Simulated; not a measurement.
# TlCs2F6Ni, r2SCAN: a self-consistent calculation at fixed positions

Program: an electronic-structure code (development build), plane waves with its own PAW datasets. The cell is a known structure type with other elements put in, at an estimated volume. It was generated, and needn't be a real material.

## Input

Lengths are in Å, energies in eV and positions fractional. Keys for the starting density, mixing and convergence are left out.

```yaml
crystal:
  lattice:
    - [0.0, 4.638495, 4.638495]
    - [4.638495, 0.0, 4.638495]
    - [4.638495, 4.638495, 0.0]
  atoms:
    - { symbol: Tl, position: [0.5, 0.5, 0.5] }
    - { symbol: Cs, position: [0.25, 0.25, 0.25] }
    - { symbol: Cs, position: [0.75, 0.75, 0.75] }
    - { symbol: F, position: [0.782, 0.218, 0.218] }
    - { symbol: F, position: [0.218, 0.782, 0.218] }
    - { symbol: F, position: [0.218, 0.782, 0.782] }
    - { symbol: F, position: [0.782, 0.218, 0.782] }
    - { symbol: F, position: [0.218, 0.218, 0.782] }
    - { symbol: F, position: [0.782, 0.782, 0.218] }
    - { symbol: Ni, position: [0.0, 0.0, 0.0] }
kpoints:
  mp_grid: { grid: [4, 4, 4], shift: [0.0, 0.0, 0.0] }
magnetization:
  spin_polarized: true
  magnetic_field: -5.64
scf:
  occupations: { method: fermi_dirac }
hamiltonian:
  pseudopotentials: { kind: paw }
  xc: r2scan
total_charge: 1
basis:
  ecutwfc: 500
```

## Result

- Free energy: -33544.2275 eV per cell, -3354.4227 eV per atom (its zero depends on the PAW datasets)
- Energy extrapolated to zero smearing: -33544.2040 eV per cell
- Valence electrons: 90
- k-points at the start of the run: 36 (the crystal's symmetry wasn't imposed)
- Spin: collinear
- Total spin moment of the cell: about -2.2 μB

Electrons near each atom are the smooth valence density's integral over a sphere (radii in Å: Tl 1.40, Cs 1.40, F 0.96, Ni 1.38). The spheres may overlap, only waves up to 11 Å⁻¹ are summed, and the values aren't ionic charges. The spin moments are the program's own, from other spheres that don't overlap.

| Atom | Electrons | Spin moment, μB |
|---|---|---|
| Tl 1 | 10.84 | 0.17 |
| Cs 2 | 6.63 | 0.00 |
| Cs 3 | 6.63 | 0.00 |
| F 4 | 6.64 | -0.06 |
| F 5 | 6.64 | -0.06 |
| F 6 | 6.64 | -0.06 |
| F 7 | 6.64 | -0.06 |
| F 8 | 6.64 | -0.06 |
| F 9 | 6.64 | -0.06 |
| Ni 10 | 17.20 | -2.06 |

Long-wave Fourier components of the smooth valence density, as its integral over the cell times exp(-iG·r), in electrons:

| h k l | d, Å | Re | Im |
|---|---|---|---|
| 0 0 1 | 5.356 | 13.6 | 0.00 |
| 0 1 0 | 5.356 | 13.6 | 0.00 |
| 1 0 0 | 5.356 | 13.6 | 0.00 |
| 1 1 1 | 5.356 | 13.6 | 0.00 |
| 0 1 1 | 4.638 | 27.7 | 0.00 |
| 1 0 1 | 4.638 | 27.7 | 0.00 |
| 1 1 0 | 4.638 | 27.7 | 0.00 |
| 1 1 2 | 3.280 | 18.5 | 0.00 |
| 1 -1 0 | 3.280 | 18.5 | 0.00 |
| 0 1 -1 | 3.280 | 18.5 | 0.00 |
| 1 0 -1 | 3.280 | 18.5 | 0.00 |
| 1 2 1 | 3.280 | 18.5 | 0.00 |
| 2 1 1 | 3.280 | 18.5 | 0.00 |
| 0 1 2 | 2.797 | 4.53 | 0.00 |

This state isn't known to be the ground state.
